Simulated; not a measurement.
# BaCl4, r2SCAN: a self-consistent calculation at fixed positions

Program: an electronic-structure code (development build), plane waves with its own PAW datasets. The system is an isolated atom, molecule or cluster in a periodic box.

## Input

Lengths are in Å, energies in eV and positions fractional. Keys for the starting density, mixing and convergence are left out.

```yaml
crystal:
  lattice:
    - [11.7836, 0.0, 0.0]
    - [0.0, 11.7836, 0.0]
    - [0.0, 0.0, 11.7836]
  atoms:
    - { symbol: Ba, position: [0.5, 0.5, 0.5] }
    - { symbol: Cl, position: [0.643727556, 0.643727556, 0.643727556] }
    - { symbol: Cl, position: [0.643727556, 0.356272444, 0.356272444] }
    - { symbol: Cl, position: [0.356272444, 0.643727556, 0.356272444] }
    - { symbol: Cl, position: [0.356272444, 0.356272444, 0.643727556] }
kpoints:
  mp_grid: { grid: [1, 1, 1], shift: [0.0, 0.0, 0.0] }
magnetization:
  spin_polarized: false
scf:
  occupations: { method: cold, width: 0.0186 }
  lower_state_search: "off"
hamiltonian:
  pseudopotentials: { kind: paw }
  xc: r2scan
basis:
  ecutwfc: 500
```

## Result

- Free energy: -10302.4896 eV per cell, -2060.4979 eV per atom (its zero depends on the PAW datasets)
- Energy extrapolated to zero smearing: -10302.4865 eV per cell
- Valence electrons: 38
- k-points at the start of the run: 1
- Spin: not polarised

Electrons near each atom are the smooth valence density's integral over a sphere (radii in Å: Ba 1.40, Cl 1.28). The spheres may overlap, only waves up to 11 Å⁻¹ are summed, and the values aren't ionic charges.

| Atom | Electrons |
|---|---|
| Ba 1 | 7.34 |
| Cl 2 | 6.04 |
| Cl 3 | 6.04 |
| Cl 4 | 6.04 |
| Cl 5 | 6.04 |

Long-wave Fourier components of the smooth valence density, as its integral over the cell times exp(-iG·r), in electrons:

| h k l | d, Å | Re | Im |
|---|---|---|---|
| 0 0 1 | 11.784 | -25.5 | 0.00 |
| 0 1 0 | 11.784 | -25.5 | 0.00 |
| 1 0 0 | 11.784 | -25.5 | 0.00 |
| 0 1 1 | 8.332 | 18.0 | 0.00 |
| 0 1 -1 | 8.332 | 18.0 | 0.00 |
| 1 0 1 | 8.332 | 18.0 | 0.00 |
| 1 0 -1 | 8.332 | 18.0 | 0.00 |
| 1 1 0 | 8.332 | 18.0 | 0.00 |
| 1 -1 0 | 8.332 | 18.0 | 0.00 |
| 1 1 1 | 6.803 | -13.4 | -12.1 |
| 1 1 -1 | 6.803 | -13.4 | 12.1 |
| 1 -1 1 | 6.803 | -13.4 | 12.1 |
| 1 -1 -1 | 6.803 | -13.4 | -12.1 |
| 0 0 2 | 5.892 | 1.49 | 0.00 |

This state isn't known to be the ground state.
